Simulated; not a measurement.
# Ni4Bi2, PBE0: a self-consistent calculation at fixed positions

Program: an electronic-structure code (development build), plane waves with its own PAW datasets. The cell is a known structure type with other elements put in, then strained and with its atoms displaced. It was generated, and needn't be a real material.

## Input

Lengths are in Å, energies in eV and positions fractional. Keys for the starting density, mixing and convergence are left out.

```yaml
crystal:
  lattice:
    - [0.075645, 4.125233, -0.056804]
    - [4.218781, 0.075645, -0.005567]
    - [2.157036, 2.200669, -7.670248]
  atoms:
    - { symbol: Ni, position: [0.510146, 0.027856, 0.984216] }
    - { symbol: Ni, position: [0.996678, 0.476348, 0.016495] }
    - { symbol: Ni, position: [0.339955, 0.334545, 0.311933] }
    - { symbol: Ni, position: [0.659338, 0.710092, 0.616964] }
    - { symbol: Bi, position: [0.163814, 0.129596, 0.72293] }
    - { symbol: Bi, position: [0.873538, 0.800204, 0.284446] }
kpoints:
  mp_grid: { grid: [3, 3, 2], shift: [0, 0, 0] }
magnetization:
  spin_polarized: false
scf:
  occupations: { method: fermi_dirac }
hamiltonian:
  pseudopotentials: { kind: paw }
  xc: pbe0
basis:
  ecutwfc: 420
```

## Result

The hybrid ran on the mesh above. Its free energy and density were then corrected to a 5×5×3 mesh, by adding the change that a PBE run showed between the two meshes.

- Free energy: -48141.0968 eV per cell, -8023.5161 eV per atom (its zero depends on the PAW datasets)
- Valence electrons: 102
- k-points at the start of the run: 10
- Spin: not polarised

Electrons near each atom are the smooth valence density's integral over a sphere (radii in Å: Ni 1.38, Bi 1.40). The spheres may overlap, only waves up to 11 Å⁻¹ are summed, and the values aren't ionic charges.

| Atom | Electrons |
|---|---|
| Ni 1 | 17.17 |
| Ni 2 | 17.18 |
| Ni 3 | 17.21 |
| Ni 4 | 17.27 |
| Bi 5 | 12.69 |
| Bi 6 | 12.79 |

Long-wave Fourier components of the smooth valence density, as its integral over the cell times exp(-iG·r), in electrons:

| h k l | d, Å | Re | Im |
|---|---|---|---|
| 0 0 1 | 7.637 | 9.80 | -4.33 |
| 0 1 1 | 4.067 | -1.51 | -0.22 |
| 0 1 0 | 4.063 | -1.52 | -1.01 |
| 1 0 1 | 4.007 | 1.79 | -6.31 |
| 1 0 0 | 3.953 | -4.20 | -0.19 |
| 0 0 2 | 3.818 | 2.23 | -3.71 |
| 0 1 2 | 3.251 | 13.6 | 7.36 |
| 1 0 2 | 3.247 | 10.2 | 9.90 |
| 0 1 -1 | 3.244 | 10.1 | -21.2 |
| 1 0 -1 | 3.163 | 12.6 | -0.69 |
| 1 1 1 | 3.002 | 15.5 | 4.57 |
| 1 -1 0 | 2.896 | 13.6 | -0.90 |
| 1 1 2 | 2.814 | -41.2 | -3.65 |
| 1 1 0 | 2.775 | -45.9 | 2.43 |

This state isn't known to be the ground state.
